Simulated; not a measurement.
# EuPd3B, a composed functional: a self-consistent calculation at fixed positions

Program: an electronic-structure code (development build), plane waves with its own PAW datasets. The cell is strained, with displaced atoms. It was generated, and needn't be a real material.

## Input

Lengths are in Å, energies in eV and positions fractional. Keys for the starting density, mixing and convergence are left out.

```yaml
crystal:
  lattice:
    - [4.173664, 0.001125, -0.001659]
    - [0.001125, 4.180378, -0.003595]
    - [-0.001659, -0.003595, 4.173479]
  atoms:
    - { symbol: Eu, position: [0.043811, 0.006706, 0.958421], spin: 7.0 }
    - { symbol: Pd, position: [0.991201, 0.558341, 0.499594], spin: 1.0 }
    - { symbol: Pd, position: [0.488401, 0.96743, 0.522616], spin: 1.0 }
    - { symbol: Pd, position: [0.478449, 0.500429, 0.038333], spin: 1.0 }
    - { symbol: B, position: [0.479374, 0.520496, 0.525822] }
kpoints:
  mp_grid: { grid: [3, 3, 3], shift: [0, 0, 0] }
magnetization:
  spin_polarized: true
scf:
  occupations: { method: fermi_dirac }
hamiltonian:
  pseudopotentials: { kind: paw }
  xc:
    exchange: pbe
    correlation: pbe
    exx: [{ coeff: 0.303, omega: 0.517 }, { coeff: 0.053 }]
basis:
  ecutwfc: 420
```

## Result

The hybrid ran on the mesh above. Its free energy and density were then corrected to a 4×4×4 mesh, by adding the change that a PBE run showed between the two meshes.

- Free energy: -29853.2255 eV per cell, -5970.6451 eV per atom (its zero depends on the PAW datasets)
- Valence electrons: 74
- k-points at the start of the run: 14
- Spin: collinear
- Total spin moment of the cell: about 6.9 μB

Electrons near each atom are the smooth valence density's integral over a sphere (radii in Å: Eu 1.40, Pd 1.40, B 1.15). The spheres may overlap, only waves up to 11 Å⁻¹ are summed, and the values aren't ionic charges. The spin moments are the program's own, from other spheres that don't overlap.

| Atom | Electrons | Spin moment, μB |
|---|---|---|
| Eu 1 | 15.15 | 6.75 |
| Pd 2 | 17.73 | -0.01 |
| Pd 3 | 17.82 | -0.01 |
| Pd 4 | 17.70 | -0.01 |
| B 5 | 3.51 | 0.00 |

Long-wave Fourier components of the smooth valence density, as its integral over the cell times exp(-iG·r), in electrons:

| h k l | d, Å | Re | Im |
|---|---|---|---|
| 0 1 0 | 4.180 | -3.22 | 7.82 |
| 1 0 0 | 4.174 | -4.14 | -5.82 |
| 0 0 1 | 4.173 | -4.50 | 2.11 |
| 0 1 -1 | 2.956 | -0.76 | -13.7 |
| 1 1 0 | 2.954 | -0.15 | -1.14 |
| 1 -1 0 | 2.953 | 0.12 | -3.49 |
| 1 0 -1 | 2.952 | -1.44 | -6.95 |
| 0 1 1 | 2.951 | -1.26 | -0.35 |
| 1 0 1 | 2.950 | -0.52 | -0.42 |
| 1 1 -1 | 2.413 | 32.2 | 0.03 |
| 1 -1 1 | 2.411 | 34.2 | 0.45 |
| 1 -1 -1 | 2.410 | 33.0 | 3.37 |
| 1 1 1 | 2.409 | 34.7 | -2.90 |
| 0 2 0 | 2.090 | 28.0 | -2.85 |

This state isn't known to be the ground state.
